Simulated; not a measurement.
# DyF3, PBE: a self-consistent calculation at fixed positions

Program: an electronic-structure code (development build), plane waves with its own PAW datasets. The cell is a known structure type with other elements put in, then strained and with its atoms displaced. It was generated, and needn't be a real material.

## Input

Lengths are in Å, energies in eV and positions fractional. Keys for the starting density, mixing and convergence are left out.

```yaml
crystal:
  lattice:
    - [4.234285, 0.022227, -0.068026]
    - [0.053631, 4.313437, 0.059268]
    - [-0.036454, 0.091691, 4.106027]
  atoms:
    - { symbol: Dy, position: [0.010825, 0.042068, 0.010445] }
    - { symbol: F, position: [0.553553, 0.206316, 0.710291] }
    - { symbol: F, position: [0.768779, 0.469907, 0.287012] }
    - { symbol: F, position: [0.321103, 0.748343, 0.547525] }
kpoints:
  mp_grid: { grid: [4, 4, 5], shift: [0.5, 0.5, 0.0] }
magnetization:
  spin_polarized: false
scf:
  occupations: { method: fermi_dirac }
  lower_state_search: "off"
hamiltonian:
  pseudopotentials: { kind: paw }
  xc: pbe
basis:
  ecutwfc: 420
```

## Result

- Free energy: -13029.1801 eV per cell, -3257.2950 eV per atom (its zero depends on the PAW datasets)
- Energy extrapolated to zero smearing: -13028.7348 eV per cell
- Valence electrons: 41
- k-points at the start of the run: 40
- Spin: not polarised

Electrons near each atom are the smooth valence density's integral over a sphere (radii in Å: Dy 1.40, F 0.96). The spheres may overlap, only waves up to 11 Å⁻¹ are summed, and the values aren't ionic charges.

| Atom | Electrons |
|---|---|
| Dy 1 | 17.50 |
| F 2 | 6.61 |
| F 3 | 6.60 |
| F 4 | 6.57 |

Long-wave Fourier components of the smooth valence density, as its integral over the cell times exp(-iG·r), in electrons:

| h k l | d, Å | Re | Im |
|---|---|---|---|
| 0 1 0 | 4.311 | 10.1 | -4.91 |
| 1 0 0 | 4.233 | 7.13 | 1.65 |
| 0 0 1 | 4.103 | 5.92 | 0.84 |
| 1 1 0 | 3.048 | 17.9 | -6.53 |
| 0 1 1 | 3.028 | 15.4 | -1.13 |
| 1 -1 0 | 2.993 | 2.50 | -4.93 |
| 1 0 -1 | 2.984 | 10.9 | 9.49 |
| 0 1 -1 | 2.920 | 10.6 | -12.8 |
| 1 0 1 | 2.909 | 20.5 | -4.91 |
| 1 -1 -1 | 2.469 | 17.0 | 5.31 |
| 1 1 1 | 2.456 | -3.01 | -1.12 |
| 1 1 -1 | 2.438 | 14.9 | -2.26 |
| 1 -1 1 | 2.370 | 14.2 | -1.12 |
| 0 2 0 | 2.155 | 4.29 | -5.55 |

This state isn't known to be the ground state.
